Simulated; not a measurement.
# Er4Te4Cu4S4, r2SCAN: a self-consistent calculation at fixed positions

Program: an electronic-structure code (development build), plane waves with its own PAW datasets. The cell is a known structure type with other elements put in, then strained and with its atoms displaced. It was generated, and needn't be a real material.

## Input

Lengths are in Å, energies in eV and positions fractional. Keys for the starting density, mixing and convergence are left out.

```yaml
crystal:
  lattice:
    - [6.200009, 0.061961, 0.053438]
    - [0.074111, 7.268832, -0.088685]
    - [-0.565533, -0.091163, 6.995667]
  atoms:
    - { symbol: Er, position: [0.338046, 0.030373, 0.207904] }
    - { symbol: Er, position: [0.654303, 0.518092, 0.267535] }
    - { symbol: Er, position: [0.648004, 0.967435, 0.783906] }
    - { symbol: Er, position: [0.352678, 0.473492, 0.726166] }
    - { symbol: Te, position: [0.140329, 0.416349, 0.280935] }
    - { symbol: Te, position: [0.885722, 0.890271, 0.207749] }
    - { symbol: Te, position: [0.876661, 0.600053, 0.743779] }
    - { symbol: Te, position: [0.115672, 0.090155, 0.783338] }
    - { symbol: Cu, position: [0.047268, 0.664789, 0.032976] }
    - { symbol: Cu, position: [0.912233, 0.165591, 0.435821] }
    - { symbol: Cu, position: [0.929157, 0.316817, 0.939205] }
    - { symbol: Cu, position: [0.059933, 0.837504, 0.540239] }
    - { symbol: S, position: [0.590024, 0.275477, 0.995364] }
    - { symbol: S, position: [0.389015, 0.783057, 0.493949] }
    - { symbol: S, position: [0.407788, 0.737432, 0.996843] }
    - { symbol: S, position: [0.612978, 0.246467, 0.51455] }
kpoints:
  mp_grid: { grid: [3, 3, 3], shift: [0.0, 0.5, 0.5] }
magnetization:
  spin_polarized: false
scf:
  occupations: { method: gaussian, width: 0.0596 }
  lower_state_search: standard
hamiltonian:
  pseudopotentials: { kind: paw }
  xc: r2scan
basis:
  ecutwfc: 500
```

## Result

- Free energy: -106530.9360 eV per cell, -6658.1835 eV per atom (its zero depends on the PAW datasets)
- Energy extrapolated to zero smearing: -106530.8526 eV per cell
- Valence electrons: 252
- k-points at the start of the run: 14
- Spin: not polarised

Electrons near each atom are the smooth valence density's integral over a sphere (radii in Å: Er 1.40, Te 1.40, Cu 1.40, S 1.32). The spheres may overlap, only waves up to 11 Å⁻¹ are summed, and the values aren't ionic charges.

| Atom | Electrons |
|---|---|
| Er 1 | 19.97 |
| Er 2 | 20.00 |
| Er 3 | 20.00 |
| Er 4 | 19.96 |
| Te 5 | 14.30 |
| Te 6 | 14.46 |
| Te 7 | 14.44 |
| Te 8 | 14.40 |
| Cu 9 | 19.21 |
| Cu 10 | 18.95 |
| Cu 11 | 19.02 |
| Cu 12 | 18.98 |
| S 13 | 5.59 |
| S 14 | 5.56 |
| S 15 | 5.53 |
| S 16 | 5.64 |

Long-wave Fourier components of the smooth valence density, as its integral over the cell times exp(-iG·r), in electrons:

| h k l | d, Å | Re | Im |
|---|---|---|---|
| 0 1 0 | 7.266 | 0.74 | 0.69 |
| 0 0 1 | 6.999 | 8.01 | 1.56 |
| 1 0 0 | 6.183 | 43.2 | 3.63 |
| 0 1 -1 | 5.104 | -11.9 | 1.30 |
| 0 1 1 | 4.980 | -14.1 | 1.21 |
| 1 0 -1 | 4.808 | 2.55 | 1.76 |
| 1 1 0 | 4.752 | 7.56 | 2.69 |
| 1 -1 0 | 4.667 | -1.23 | -4.23 |
| 1 0 1 | 4.478 | 0.21 | 0.72 |
| 1 1 -1 | 4.068 | -10.7 | -1.14 |
| 1 -1 -1 | 3.953 | 1.60 | -1.68 |
| 1 -1 1 | 3.816 | -48.1 | -4.90 |
| 1 1 1 | 3.808 | -53.2 | -5.38 |
| 0 2 0 | 3.633 | 29.9 | 2.03 |

This state isn't known to be the ground state.
